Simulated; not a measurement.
# Ir3Hf3Sn3, a composed functional: a self-consistent calculation at fixed positions

Program: an electronic-structure code (development build), plane waves with its own PAW datasets. The cell is a known structure type with other elements put in, then strained and with its atoms displaced. It was generated, and needn't be a real material.

## Input

Lengths are in Å, energies in eV and positions fractional. Keys for the starting density, mixing and convergence are left out.

```yaml
crystal:
  lattice:
    - [7.441359, 0.026878, -0.001303]
    - [-3.697403, 6.399631, 0.015058]
    - [-0.000652, 0.00832, 3.706287]
  atoms:
    - { symbol: Ir, position: [0.010765, 0.012034, 0.519197] }
    - { symbol: Hf, position: [0.609598, 0.009724, 0.534557] }
    - { symbol: Hf, position: [0.367961, 0.410224, 0.423832] }
    - { symbol: Hf, position: [0.006017, 0.609025, 0.509911] }
    - { symbol: Sn, position: [0.2569, 0.000185, 0.981943] }
    - { symbol: Sn, position: [0.711497, 0.728481, 0.980513] }
    - { symbol: Sn, position: [0.996653, 0.261596, 0.05259] }
    - { symbol: Ir, position: [0.336315, 0.695076, 0.025946] }
    - { symbol: Ir, position: [0.65614, 0.301411, 0.006869] }
kpoints:
  mp_grid: { grid: [3, 3, 5], shift: [0.5, 0.0, 0.5] }
magnetization:
  spin_polarized: false
scf:
  occupations: { method: fermi_dirac, width: 0.0104 }
  lower_state_search: "off"
hamiltonian:
  pseudopotentials: { kind: paw }
  xc: { exchange: { b88: 0.64, slater: 0.36 }, correlation: pbe }
basis:
  ecutwfc: 420
```

## Result

- Free energy: -100267.3160 eV per cell, -11140.8129 eV per atom (its zero depends on the PAW datasets)
- Energy extrapolated to zero smearing: -100267.3152 eV per cell
- Valence electrons: 171
- k-points at the start of the run: 23
- Spin: not polarised

Electrons near each atom are the smooth valence density's integral over a sphere (radii in Å: Ir 1.40, Hf 1.40, Sn 1.40). The spheres may overlap, only waves up to 11 Å⁻¹ are summed, and the values aren't ionic charges.

| Atom | Electrons |
|---|---|
| Ir 1 | 16.23 |
| Hf 2 | 23.98 |
| Hf 3 | 23.94 |
| Hf 4 | 23.81 |
| Sn 5 | 12.61 |
| Sn 6 | 12.43 |
| Sn 7 | 12.60 |
| Ir 8 | 16.15 |
| Ir 9 | 16.01 |

Long-wave Fourier components of the smooth valence density, as its integral over the cell times exp(-iG·r), in electrons:

| h k l | d, Å | Re | Im |
|---|---|---|---|
| 1 0 0 | 6.457 | -2.93 | -4.77 |
| 1 -1 0 | 6.416 | -8.28 | 6.90 |
| 0 1 0 | 6.413 | 0.26 | -0.51 |
| 2 -1 0 | 3.721 | 1.73 | -28.2 |
| 1 1 0 | 3.719 | -0.37 | 22.1 |
| 0 0 1 | 3.706 | -16.1 | -5.49 |
| 1 -2 0 | 3.695 | -6.35 | 15.5 |
| 2 0 0 | 3.228 | 13.8 | -6.01 |
| 1 0 1 | 3.217 | -19.4 | 4.88 |
| 0 1 1 | 3.215 | -8.21 | 12.4 |
| 1 -1 -1 | 3.213 | -8.36 | 4.62 |
| 1 0 -1 | 3.212 | -0.05 | -1.31 |
| 2 -2 0 | 3.208 | 23.3 | 10.3 |
| 0 2 0 | 3.206 | 14.8 | -6.68 |

This state isn't known to be the ground state.
